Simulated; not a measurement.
# HGa2Ca, r2SCAN: a self-consistent calculation at fixed positions

Program: an electronic-structure code (development build), plane waves with its own PAW datasets. The cell is a known structure type with other elements put in, then strained and with its atoms displaced. It was generated, and needn't be a real material.

## Input

Lengths are in Å, energies in eV and positions fractional. Keys for the starting density, mixing and convergence are left out.

```yaml
crystal:
  lattice:
    - [1.956603, 3.526716, -0.071261]
    - [-2.03402, 3.571413, -0.066356]
    - [-0.005557, -0.090011, 4.724042]
  atoms:
    - { symbol: H, position: [0.666002, 0.658152, 0.970781] }
    - { symbol: Ga, position: [0.32543, 0.341945, 0.45748] }
    - { symbol: Ga, position: [0.678758, 0.676594, 0.62372] }
    - { symbol: Ca, position: [0.998831, 0.00031, 0.99848] }
kpoints:
  mp_grid: { grid: [5, 5, 4], shift: [0.0, 0.0, 0.5] }
magnetization:
  spin_polarized: false
scf:
  occupations: { method: methfessel_paxton, width: 0.1084 }
  lower_state_search: "off"
hamiltonian:
  pseudopotentials: { kind: paw }
  xc: r2scan
basis:
  ecutwfc: 500
```

## Result

- Free energy: -9419.2747 eV per cell, -2354.8187 eV per atom (its zero depends on the PAW datasets)
- Energy extrapolated to zero smearing: -9419.2745 eV per cell
- Valence electrons: 37
- k-points at the start of the run: 50
- Spin: not polarised

Electrons near each atom are the smooth valence density's integral over a sphere (radii in Å: H 0.66, Ga 1.40, Ca 1.40). The spheres may overlap, only waves up to 11 Å⁻¹ are summed, and the values aren't ionic charges.

| Atom | Electrons |
|---|---|
| H 1 | 0.70 |
| Ga 2 | 12.20 |
| Ga 3 | 12.39 |
| Ca 4 | 8.48 |

Long-wave Fourier components of the smooth valence density, as its integral over the cell times exp(-iG·r), in electrons:

| h k l | d, Å | Re | Im |
|---|---|---|---|
| 0 0 1 | 4.721 | -10.1 | 5.02 |
| 1 1 0 | 3.546 | -5.06 | 0.19 |
| 0 1 0 | 3.511 | -3.93 | 1.16 |
| 1 0 0 | 3.445 | -2.88 | 0.77 |
| 1 1 -1 | 2.889 | 6.18 | -0.36 |
| 0 1 -1 | 2.840 | 20.0 | 3.49 |
| 1 0 -1 | 2.812 | 19.2 | 4.06 |
| 0 1 1 | 2.796 | 4.70 | 0.56 |
| 1 1 1 | 2.785 | 19.8 | -5.56 |
| 1 0 1 | 2.755 | 3.68 | 0.89 |
| 0 0 2 | 2.361 | 11.8 | -3.60 |
| 1 2 0 | 2.054 | 18.2 | -1.75 |
| 2 1 0 | 2.014 | 17.8 | -1.08 |
| 1 1 -2 | 2.001 | 8.74 | 2.15 |

This state isn't known to be the ground state.
